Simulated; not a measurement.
# HfNiSn, r2SCAN: a self-consistent calculation at fixed positions

Program: an electronic-structure code (development build), plane waves with its own PAW datasets. The cell matches entry 1538590 of the Crystallography Open Database, at 0.995 times its volume per atom.

## Input

Lengths are in Å, energies in eV and positions fractional. Keys for the starting density, mixing and convergence are left out.

```yaml
crystal:
  lattice:
    - [0.0, 3.036103, 3.036103]
    - [3.036103, 0.0, 3.036103]
    - [3.036103, 3.036103, 0.0]
  atoms:
    - { symbol: Hf, position: [0.0, 0.0, 0.0] }
    - { symbol: Ni, position: [0.5, 0.5, 0.5] }
    - { symbol: Sn, position: [0.25, 0.25, 0.25] }
kpoints:
  mp_grid: { grid: [5, 5, 5], shift: [0.0, 0.0, 0.0] }
magnetization:
  spin_polarized: false
scf:
  occupations: { method: cold, width: 0.2871 }
  lower_state_search: "off"
hamiltonian:
  pseudopotentials: { kind: paw }
  xc: r2scan
basis:
  ecutwfc: 500
```

## Result

- Free energy: -27616.1851 eV per cell, -9205.3950 eV per atom (its zero depends on the PAW datasets)
- Energy extrapolated to zero smearing: -27616.1898 eV per cell
- Valence electrons: 58
- k-points at the start of the run: 10
- Spin: not polarised

Electrons near each atom are the smooth valence density's integral over a sphere (radii in Å: Hf 1.40, Ni 1.38, Sn 1.40). The spheres may overlap, only waves up to 11 Å⁻¹ are summed, and the values aren't ionic charges.

| Atom | Electrons |
|---|---|
| Hf 1 | 24.09 |
| Ni 2 | 17.70 |
| Sn 3 | 12.98 |

Long-wave Fourier components of the smooth valence density, as its integral over the cell times exp(-iG·r), in electrons:

| h k l | d, Å | Re | Im |
|---|---|---|---|
| 0 0 1 | 3.506 | 4.39 | -9.25 |
| 0 1 0 | 3.506 | 4.39 | -9.25 |
| 1 0 0 | 3.506 | 4.39 | -9.25 |
| 1 1 1 | 3.506 | 4.39 | 9.25 |
| 0 1 1 | 3.036 | 22.9 | 0.00 |
| 1 0 1 | 3.036 | 22.9 | 0.00 |
| 1 1 0 | 3.036 | 22.9 | 0.00 |
| 0 1 -1 | 2.147 | 29.9 | 0.00 |
| 1 0 -1 | 2.147 | 29.9 | 0.00 |
| 1 1 2 | 2.147 | 29.9 | 0.00 |
| 1 2 1 | 2.147 | 29.9 | 0.00 |
| 1 -1 0 | 2.147 | 29.9 | 0.00 |
| 2 1 1 | 2.147 | 29.9 | 0.00 |
| 0 1 2 | 1.831 | 1.23 | 4.50 |

This state isn't known to be the ground state.
